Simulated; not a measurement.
# O6ScCe2Re, RPBE +U: a self-consistent calculation at fixed positions

Program: an electronic-structure code (development build), plane waves with its own PAW datasets. The cell is a known structure type with other elements put in, then strained and with its atoms displaced. It was generated, and needn't be a real material.

## Input

Lengths are in Å, energies in eV and positions fractional. Keys for the starting density, mixing and convergence are left out.

```yaml
crystal:
  lattice:
    - [0.003521, 3.911366, 3.906977]
    - [3.911704, 0.004861, 3.905636]
    - [3.912252, 3.910573, 0.004314]
  atoms:
    - { symbol: O, position: [0.74598, 0.259642, 0.24737], spin: 0.0 }
    - { symbol: O, position: [0.241769, 0.757399, 0.262939], spin: 0.0 }
    - { symbol: O, position: [0.242258, 0.750668, 0.748254], spin: 0.0 }
    - { symbol: O, position: [0.752658, 0.239265, 0.756855], spin: 0.0 }
    - { symbol: O, position: [0.257787, 0.246329, 0.757926], spin: 0.0 }
    - { symbol: O, position: [0.733296, 0.776384, 0.244119], spin: 0.0 }
    - { symbol: Sc, position: [0.504964, 0.510144, 0.492458], spin: 0.0 }
    - { symbol: Ce, position: [0.259334, 0.247715, 0.239423], spin: 1.0 }
    - { symbol: Ce, position: [0.746291, 0.757761, 0.749687], spin: 1.0 }
    - { symbol: Re, position: [0.989457, 0.005176, 0.997136], spin: 2.0 }
kpoints:
  mp_grid: { grid: [4, 4, 4], shift: [0.0, 0.0, 0.5] }
magnetization:
  spin_polarized: true
scf:
  occupations: { method: fermi_dirac, width: 0.0645 }
hamiltonian:
  pseudopotentials: { kind: paw }
  xc: rpbe
  hubbard:
    projectors: all-electron-ortho-atomic
    sites:
      - { species: Ce, l: f, u_eff: 6.54 }
      - { species: Re, l: d, u_eff: 2.77 }
    double_counting: amf
basis:
  ecutwfc: 420
```

## Result

- Free energy: -29622.5084 eV per cell, -2962.2508 eV per atom (its zero depends on the PAW datasets)
- Energy extrapolated to zero smearing: -29622.4808 eV per cell
- Valence electrons: 86
- k-points at the start of the run: 32
- Spin: collinear
- Total spin moment of the cell: about 1.9 μB

Electrons near each atom are the smooth valence density's integral over a sphere (radii in Å: O 0.95, Sc 1.40, Ce 1.40, Re 1.40). The spheres may overlap, only waves up to 11 Å⁻¹ are summed, and the values aren't ionic charges. The spin moments are the program's own, from other spheres that don't overlap.

| Atom | Electrons | Spin moment, μB |
|---|---|---|
| O 1 | 5.82 | 0.03 |
| O 2 | 5.80 | 0.03 |
| O 3 | 5.82 | 0.04 |
| O 4 | 5.86 | 0.04 |
| O 5 | 5.79 | 0.04 |
| O 6 | 5.87 | 0.04 |
| Sc 7 | 11.15 | 0.00 |
| Ce 8 | 9.38 | 0.57 |
| Ce 9 | 9.50 | 0.29 |
| Re 10 | 14.72 | 0.40 |

Long-wave Fourier components of the smooth valence density, as its integral over the cell times exp(-iG·r), in electrons:

| h k l | d, Å | Re | Im |
|---|---|---|---|
| 1 1 1 | 4.517 | 1.26 | 0.83 |
| 1 0 0 | 4.512 | 1.77 | 1.04 |
| 0 0 1 | 4.510 | 3.55 | -0.07 |
| 0 1 0 | 4.510 | 4.57 | 0.20 |
| 0 1 1 | 3.910 | 14.7 | -1.65 |
| 1 0 1 | 3.909 | 14.6 | 1.96 |
| 1 1 0 | 3.904 | 14.7 | 0.87 |
| 1 1 2 | 2.766 | 13.1 | 0.87 |
| 2 1 1 | 2.764 | 13.1 | 1.06 |
| 1 2 1 | 2.764 | 13.1 | 0.29 |
| 1 -1 0 | 2.763 | 13.0 | 1.11 |
| 1 0 -1 | 2.762 | 13.0 | -0.35 |
| 0 1 -1 | 2.760 | 13.1 | -1.94 |
| 1 2 2 | 2.359 | 1.31 | 0.71 |

This state isn't known to be the ground state. An open f shell has many self-consistent states, and a run often ends in a higher one.
